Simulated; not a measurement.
# Au4K2, r2SCAN: a self-consistent calculation at fixed positions

Program: an electronic-structure code (development build), plane waves with its own PAW datasets. The cell is a known structure type with other elements put in, at an estimated volume, with no exact symmetry. It was generated, and needn't be a real material.

## Input

Lengths are in Å, energies in eV and positions fractional. Keys for the starting density, mixing and convergence are left out.

```yaml
crystal:
  lattice:
    - [0.02144062, 4.69085453, 0.00416959]
    - [3.68035784, -2.32505624, 3.97841224]
    - [3.71988165, 2.35871229, -3.99511356]
  atoms:
    - { symbol: Au, position: [0.267753, 0.303893, 0.075122] }
    - { symbol: Au, position: [0.364972, 0.852522, 0.690916] }
    - { symbol: Au, position: [0.676351, 0.067521, 0.243923] }
    - { symbol: Au, position: [0.638232, 0.728033, 0.962784] }
    - { symbol: K, position: [0.912142, 0.694406, 0.336111] }
    - { symbol: K, position: [0.012936, 0.311166, 0.696429] }
kpoints:
  mp_grid: { grid: [5, 4, 4], shift: [0.0, 0.0, 0.5] }
magnetization:
  spin_polarized: false
scf:
  occupations: { method: fermi_dirac }
  lower_state_search: "off"
hamiltonian:
  pseudopotentials: { kind: paw }
  xc: r2scan
basis:
  ecutwfc: 500
```

## Result

- Free energy: -55738.3412 eV per cell, -9289.7235 eV per atom (its zero depends on the PAW datasets)
- Energy extrapolated to zero smearing: -55738.3184 eV per cell
- Valence electrons: 94
- k-points at the start of the run: 40
- Spin: not polarised

Electrons near each atom are the smooth valence density's integral over a sphere (radii in Å: Au 1.40, K 1.40). The spheres may overlap, only waves up to 11 Å⁻¹ are summed, and the values aren't ionic charges.

| Atom | Electrons |
|---|---|
| Au 1 | 18.04 |
| Au 2 | 17.87 |
| Au 3 | 18.18 |
| Au 4 | 18.18 |
| K 5 | 7.95 |
| K 6 | 7.92 |

Long-wave Fourier components of the smooth valence density, as its integral over the cell times exp(-iG·r), in electrons:

| h k l | d, Å | Re | Im |
|---|---|---|---|
| 0 0 1 | 5.438 | 19.0 | -4.08 |
| 0 1 0 | 5.413 | 11.7 | 7.20 |
| 1 0 0 | 4.047 | -15.4 | 1.50 |
| 1 -1 1 | 4.040 | 26.0 | 2.83 |
| 0 1 -1 | 3.989 | 8.59 | -0.11 |
| 1 0 1 | 3.978 | 5.12 | -1.76 |
| 1 -1 0 | 3.946 | 0.05 | 20.8 |
| 0 1 1 | 3.700 | -21.7 | -7.13 |
| 1 -1 2 | 2.818 | 39.4 | 3.14 |
| 1 1 0 | 2.816 | -21.4 | -4.50 |
| 1 0 -1 | 2.811 | -22.3 | 2.67 |
| 1 -2 1 | 2.800 | 8.58 | 5.28 |
| 1 0 2 | 2.743 | -21.8 | 0.20 |
| 1 1 1 | 2.738 | 17.1 | 6.85 |

This state isn't known to be the ground state.
